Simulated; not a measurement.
# GdSi2Os2, PBE: a self-consistent calculation at fixed positions

Program: an electronic-structure code (development build), plane waves with its own PAW datasets. The cell is a known structure type with other elements put in, at an estimated volume. It was generated, and needn't be a real material.

## Input

Lengths are in Å, energies in eV and positions fractional. Keys for the starting density, mixing and convergence are left out.

```yaml
crystal:
  lattice:
    - [0.0, 4.147762, 0.0]
    - [4.147762, 0.0, 0.0]
    - [2.073881, 2.073881, -4.838268]
  atoms:
    - { symbol: Gd, position: [0.0, 0.0, 0.0] }
    - { symbol: Si, position: [0.375, 0.375, 0.25] }
    - { symbol: Si, position: [0.625, 0.625, 0.75] }
    - { symbol: Os, position: [0.75, 0.25, 0.5] }
    - { symbol: Os, position: [0.25, 0.75, 0.5] }
kpoints:
  mp_grid: { grid: [5, 5, 4], shift: [0.0, 0.0, 0.5] }
magnetization:
  spin_polarized: false
scf:
  occupations: { method: fermi_dirac }
  lower_state_search: "off"
hamiltonian:
  pseudopotentials: { kind: paw }
  xc: pbe
basis:
  ecutwfc: 420
```

## Result

- Free energy: -33369.2810 eV per cell, -6673.8562 eV per atom (its zero depends on the PAW datasets)
- Energy extrapolated to zero smearing: -33368.8551 eV per cell
- Valence electrons: 58
- k-points at the start of the run: 30
- Spin: not polarised

Electrons near each atom are the smooth valence density's integral over a sphere (radii in Å: Gd 1.40, Si 1.40, Os 1.40). The spheres may overlap, only waves up to 11 Å⁻¹ are summed, and the values aren't ionic charges.

| Atom | Electrons |
|---|---|
| Gd 1 | 15.87 |
| Si 2 | 4.12 |
| Si 3 | 4.12 |
| Os 4 | 15.12 |
| Os 5 | 15.12 |

Long-wave Fourier components of the smooth valence density, as its integral over the cell times exp(-iG·r), in electrons:

| h k l | d, Å | Re | Im |
|---|---|---|---|
| 0 0 1 | 4.838 | -11.3 | 0.00 |
| 0 1 0 | 3.812 | 9.95 | 0.00 |
| 0 1 1 | 3.812 | 9.95 | 0.00 |
| 1 0 0 | 3.812 | 9.95 | 0.00 |
| 1 0 1 | 3.812 | 9.95 | 0.00 |
| 1 1 1 | 2.933 | -5.42 | 0.00 |
| 1 -1 0 | 2.933 | -5.42 | 0.00 |
| 0 1 2 | 2.546 | 9.86 | 0.00 |
| 0 1 -1 | 2.546 | 9.86 | 0.00 |
| 1 0 2 | 2.546 | 9.86 | 0.00 |
| 1 0 -1 | 2.546 | 9.86 | 0.00 |
| 1 1 0 | 2.508 | 23.4 | 0.00 |
| 1 1 2 | 2.508 | 23.4 | 0.00 |
| 1 -1 1 | 2.508 | 23.4 | 0.00 |

This state isn't known to be the ground state.
